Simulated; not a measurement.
# Tb2Sb2, PBE +U: a self-consistent calculation at fixed positions

Program: an electronic-structure code (development build), plane waves with its own PAW datasets. The cell matches entry 9008738 of the Crystallography Open Database, at 1.013 times its volume per atom.

## Input

Lengths are in Å, energies in eV and positions fractional. Keys for the starting density, mixing and convergence are left out.

```yaml
crystal:
  lattice:
    - [3.10389083, 3.10389083, 6.20778167]
    - [-3.10389083, 3.10389083, 0.0]
    - [3.10389083, 3.10389083, 0.0]
  atoms:
    - { symbol: Tb, position: [0.0, 0.0, 0.0] }
    - { symbol: Tb, position: [0.5, 0.5, 0.0] }
    - { symbol: Sb, position: [0.0, 0.5, 0.5] }
    - { symbol: Sb, position: [0.5, 0.0, 0.5] }
kpoints:
  mp_grid: { grid: [3, 4, 5], shift: [0.0, 0.5, 0.0] }
magnetization:
  spin_polarized: true
scf:
  occupations: { method: cold, width: 0.1289 }
hamiltonian:
  pseudopotentials: { kind: paw }
  xc: pbe
  hubbard:
    projectors: all-electron-ortho-atomic
    sites: [{ species: Tb, l: f, u_eff: 4.41 }]
basis:
  ecutwfc: 420
```

## Result

- Free energy: -32860.3545 eV per cell, -8215.0886 eV per atom (its zero depends on the PAW datasets)
- Energy extrapolated to zero smearing: -32860.3541 eV per cell
- Valence electrons: 68
- k-points at the start of the run: 16
- Spin: collinear
- Total spin moment of the cell: about 12.0 μB

Electrons near each atom are the smooth valence density's integral over a sphere (radii in Å: Tb 1.40, Sb 1.40). The spheres may overlap, only waves up to 11 Å⁻¹ are summed, and the values aren't ionic charges. The spin moments are the program's own, from other spheres that don't overlap.

| Atom | Electrons | Spin moment, μB |
|---|---|---|
| Tb 1 | 16.66 | 6.03 |
| Tb 2 | 16.66 | 6.03 |
| Sb 3 | 13.31 | -0.07 |
| Sb 4 | 13.31 | -0.07 |

Long-wave Fourier components of the smooth valence density, as its integral over the cell times exp(-iG·r), in electrons:

| h k l | d, Å | Re | Im |
|---|---|---|---|
| 0 0 1 | 3.584 | 5.41 | 0.00 |
| 1 1 0 | 3.584 | 5.42 | 0.00 |
| 1 -1 0 | 3.584 | 5.42 | 0.00 |
| 2 0 1 | 3.584 | 5.41 | 0.00 |
| 2 0 0 | 3.104 | 41.8 | 0.00 |
| 1 1 1 | 3.104 | 41.8 | 0.00 |
| 1 -1 1 | 3.104 | 41.8 | 0.00 |
| 3 1 1 | 2.195 | 30.0 | 0.00 |
| 3 -1 1 | 2.195 | 30.0 | 0.00 |
| 1 1 -1 | 2.195 | 30.0 | 0.00 |
| 1 -1 -1 | 2.195 | 30.0 | 0.00 |
| 0 2 0 | 2.195 | 30.0 | 0.00 |
| 2 0 2 | 2.195 | 30.0 | 0.00 |
| 2 0 -1 | 1.872 | 3.24 | 0.00 |

This state isn't known to be the ground state. An open f shell has many self-consistent states, and a run often ends in a higher one.
